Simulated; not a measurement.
# Tm2Si2O7, PBE: a self-consistent calculation at fixed positions

Program: an electronic-structure code (development build), plane waves with its own PAW datasets. The cell is strained, with displaced atoms. It was generated, and needn't be a real material.

## Input

Lengths are in Å, energies in eV and positions fractional. Keys for the starting density, mixing and convergence are left out.

```yaml
crystal:
  lattice:
    - [3.254536, 4.356295, -0.07389]
    - [3.385409, -4.456519, 0.073445]
    - [0.933173, 0.061931, -4.720736]
  atoms:
    - { symbol: Tm, position: [0.706417, 0.301287, 0.502772] }
    - { symbol: Tm, position: [0.29473, 0.682102, 0.498211] }
    - { symbol: Si, position: [0.215194, 0.213041, 0.084073] }
    - { symbol: Si, position: [0.781353, 0.790659, 0.923506] }
    - { symbol: O, position: [0.377716, 0.375744, 0.77983] }
    - { symbol: O, position: [0.626917, 0.636209, 0.196042] }
    - { symbol: O, position: [0.015452, 0.004506, 0.003641] }
    - { symbol: O, position: [0.38785, 0.076389, 0.288346] }
    - { symbol: O, position: [0.902352, 0.614179, 0.702626] }
    - { symbol: O, position: [0.609455, 0.92246, 0.727034] }
    - { symbol: O, position: [0.090066, 0.390175, 0.273734] }
kpoints:
  mp_grid: { grid: [4, 4, 4], shift: [0.5, 0.5, 0.0] }
magnetization:
  spin_polarized: false
scf:
  occupations: { method: fermi_dirac }
  lower_state_search: "off"
hamiltonian:
  pseudopotentials: { kind: paw }
  xc: pbe
basis:
  ecutwfc: 420
```

## Result

- Free energy: -31079.9075 eV per cell, -2825.4461 eV per atom (its zero depends on the PAW datasets)
- Energy extrapolated to zero smearing: -31079.4247 eV per cell
- Valence electrons: 96
- k-points at the start of the run: 32
- Spin: not polarised

Electrons near each atom are the smooth valence density's integral over a sphere (radii in Å: Tm 1.40, Si 1.40, O 0.95). The spheres may overlap, only waves up to 11 Å⁻¹ are summed, and the values aren't ionic charges.

| Atom | Electrons |
|---|---|
| Tm 1 | 21.08 |
| Tm 2 | 21.05 |
| Si 3 | 7.59 |
| Si 4 | 7.48 |
| O 5 | 5.84 |
| O 6 | 5.94 |
| O 7 | 6.11 |
| O 8 | 5.79 |
| O 9 | 5.85 |
| O 10 | 5.83 |
| O 11 | 5.91 |

Long-wave Fourier components of the smooth valence density, as its integral over the cell times exp(-iG·r), in electrons:

| h k l | d, Å | Re | Im |
|---|---|---|---|
| 0 1 0 | 5.327 | -13.9 | -0.47 |
| 1 0 0 | 5.148 | -11.5 | -0.23 |
| 0 0 1 | 4.719 | -30.6 | 0.04 |
| 1 -1 0 | 4.403 | -16.5 | 1.47 |
| 1 0 1 | 3.824 | 6.06 | -0.89 |
| 0 1 1 | 3.805 | 11.9 | 0.63 |
| 0 1 -1 | 3.311 | 20.0 | 1.08 |
| 1 -1 1 | 3.273 | 37.4 | -0.30 |
| 1 1 0 | 3.255 | 16.0 | 0.73 |
| 1 0 -1 | 3.212 | 18.0 | 0.70 |
| 1 -1 -1 | 3.168 | 35.1 | -0.74 |
| 1 1 1 | 2.963 | -36.2 | -2.21 |
| 1 -2 0 | 2.713 | 21.5 | -3.44 |
| 0 2 0 | 2.663 | -12.6 | -2.44 |

This state isn't known to be the ground state.
